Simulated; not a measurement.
# ILa2Cd8Mn, r2SCAN: a self-consistent calculation at fixed positions

Program: an electronic-structure code (development build), plane waves with its own PAW datasets. The cell is a crystal's, with a point defect. It was generated, and needn't be a real material.

## Input

Lengths are in Å, energies in eV and positions fractional. Keys for the starting density, mixing and convergence are left out.

```yaml
crystal:
  lattice:
    - [4.999332, -0.013235, -0.033072]
    - [-0.013235, 4.759135, 0.035032]
    - [-0.086524, 0.091651, 12.856479]
  atoms:
    - { symbol: I, position: [0.042201, 0.085381, 0.51631] }
    - { symbol: La, position: [0.045501, 0.039754, 0.804584] }
    - { symbol: La, position: [0.971664, 0.00234, 0.181013] }
    - { symbol: Cd, position: [0.506466, 0.911392, 0.991408] }
    - { symbol: Cd, position: [0.035732, 0.484967, 0.994228] }
    - { symbol: Cd, position: [0.990951, 0.546417, 0.644107] }
    - { symbol: Cd, position: [0.464436, 0.082511, 0.642235] }
    - { symbol: Cd, position: [0.009428, 0.560789, 0.392946] }
    - { symbol: Cd, position: [0.513081, 0.942496, 0.377587] }
    - { symbol: Cd, position: [0.592173, 0.465042, 0.792571] }
    - { symbol: Cd, position: [0.434855, 0.515645, 0.197898] }
    - { symbol: Mn, position: [0.440438, 0.505884, 0.452889] }
kpoints:
  mp_grid: { grid: [4, 4, 2], shift: [0.5, 0.0, 0.0] }
magnetization:
  spin_polarized: false
scf:
  occupations: { method: fermi_dirac }
  lower_state_search: "off"
hamiltonian:
  pseudopotentials: { kind: paw }
  xc: r2scan
basis:
  ecutwfc: 500
```

## Result

- Free energy: -90101.4275 eV per cell, -7508.4523 eV per atom (its zero depends on the PAW datasets)
- Energy extrapolated to zero smearing: -90101.2739 eV per cell
- Valence electrons: 214
- k-points at the start of the run: 16
- Spin: not polarised

Electrons near each atom are the smooth valence density's integral over a sphere (radii in Å: I 1.40, La 1.40, Cd 1.40, Mn 1.40). The spheres may overlap, only waves up to 11 Å⁻¹ are summed, and the values aren't ionic charges.

| Atom | Electrons |
|---|---|
| I 1 | 15.23 |
| La 2 | 8.22 |
| La 3 | 8.11 |
| Cd 4 | 18.66 |
| Cd 5 | 18.70 |
| Cd 6 | 18.85 |
| Cd 7 | 18.87 |
| Cd 8 | 19.02 |
| Cd 9 | 18.94 |
| Cd 10 | 18.79 |
| Cd 11 | 18.69 |
| Mn 12 | 14.55 |

Long-wave Fourier components of the smooth valence density, as its integral over the cell times exp(-iG·r), in electrons:

| h k l | d, Å | Re | Im |
|---|---|---|---|
| 0 0 1 | 12.855 | -25.7 | 4.68 |
| 0 0 2 | 6.427 | 16.4 | 5.59 |
| 1 0 0 | 4.999 | -14.9 | -12.1 |
| 0 1 0 | 4.759 | -24.7 | 5.86 |
| 1 0 -1 | 4.680 | 4.18 | -0.75 |
| 1 0 1 | 4.638 | -17.1 | 13.8 |
| 0 1 1 | 4.484 | 12.9 | 8.10 |
| 0 1 -1 | 4.442 | -21.8 | 2.76 |
| 0 0 3 | 4.285 | 22.7 | -18.2 |
| 1 0 -2 | 3.972 | 26.6 | -2.40 |
| 1 0 2 | 3.921 | 12.0 | -19.6 |
| 0 1 2 | 3.851 | 0.33 | 0.07 |
| 0 1 -2 | 3.798 | 26.4 | 11.7 |
| 1 -1 0 | 3.456 | -24.1 | 4.48 |

This state isn't known to be the ground state.
